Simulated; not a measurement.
# Pd4K2O6Sn, a composed functional: a self-consistent calculation at fixed positions

Program: an electronic-structure code (development build), plane waves with its own PAW datasets. The cell is a crystal's, with a point defect. It was generated, and needn't be a real material.

## Input

Lengths are in Å, energies in eV and positions fractional. Keys for the starting density, mixing and convergence are left out.

```yaml
crystal:
  lattice:
    - [3.320176, 5.579118, -0.094803]
    - [-3.087745, 5.444924, -0.085917]
    - [-3.17438, 1.662706, 6.341961]
  atoms:
    - { symbol: Pd, position: [0.003995, 0.46829, 0.019399] }
    - { symbol: Pd, position: [0.500354, 0.049926, 0.965387] }
    - { symbol: Pd, position: [0.476965, 0.510661, 0.992639] }
    - { symbol: Pd, position: [0.988057, 0.998751, 0.977502] }
    - { symbol: K, position: [0.129296, 0.635893, 0.520891] }
    - { symbol: K, position: [0.792989, 0.394085, 0.464999] }
    - { symbol: O, position: [0.11022, 0.755287, 0.847766] }
    - { symbol: O, position: [0.113504, 0.324749, 0.829437] }
    - { symbol: O, position: [0.60045, 0.299728, 0.869037] }
    - { symbol: O, position: [0.865646, 0.243092, 0.159322] }
    - { symbol: O, position: [0.405933, 0.687368, 0.17212] }
    - { symbol: O, position: [0.903726, 0.735438, 0.154145] }
    - { symbol: Sn, position: [0.443661, 0.039761, 0.395322] }
kpoints:
  mp_grid: { grid: [4, 4, 3], shift: [0.0, 0.0, 0.0] }
magnetization:
  spin_polarized: false
scf:
  occupations: { method: tetrahedron }
  lower_state_search: "off"
hamiltonian:
  pseudopotentials: { kind: paw }
  xc: { exchange: r2scan, correlation: pbesol }
basis:
  ecutwfc: 500
```

## Result

- Free energy: -40524.9405 eV per cell, -3117.3031 eV per atom (its zero depends on the PAW datasets)
- Valence electrons: 140
- k-points at the start of the run: 26
- Spin: not polarised

Electrons near each atom are the smooth valence density's integral over a sphere (radii in Å: Pd 1.40, K 1.40, O 0.95, Sn 1.40). The spheres may overlap, only waves up to 11 Å⁻¹ are summed, and the values aren't ionic charges.

| Atom | Electrons |
|---|---|
| Pd 1 | 17.53 |
| Pd 2 | 17.37 |
| Pd 3 | 17.97 |
| Pd 4 | 17.38 |
| K 5 | 7.92 |
| K 6 | 7.89 |
| O 7 | 5.67 |
| O 8 | 5.66 |
| O 9 | 5.85 |
| O 10 | 5.60 |
| O 11 | 5.59 |
| O 12 | 5.62 |
| Sn 13 | 11.96 |

Long-wave Fourier components of the smooth valence density, as its integral over the cell times exp(-iG·r), in electrons:

| h k l | d, Å | Re | Im |
|---|---|---|---|
| 0 0 1 | 6.365 | 58.0 | -4.28 |
| 1 0 0 | 5.381 | 3.92 | -3.42 |
| 1 1 0 | 5.338 | 1.37 | 6.88 |
| 0 1 1 | 5.209 | 2.60 | -6.35 |
| 1 0 -1 | 4.896 | -1.15 | -2.91 |
| 0 1 0 | 4.755 | -6.09 | -7.66 |
| 1 1 1 | 4.703 | 0.99 | 11.7 |
| 1 1 -1 | 3.668 | 19.5 | 2.56 |
| 1 0 1 | 3.611 | 10.8 | 4.24 |
| 0 1 2 | 3.561 | 8.55 | 11.0 |
| 2 1 0 | 3.244 | 8.05 | 5.62 |
| 1 -1 -1 | 3.202 | 9.82 | 3.19 |
| 1 0 -2 | 3.190 | -5.60 | 14.9 |
| 0 0 2 | 3.183 | 47.1 | 16.1 |

This state isn't known to be the ground state.
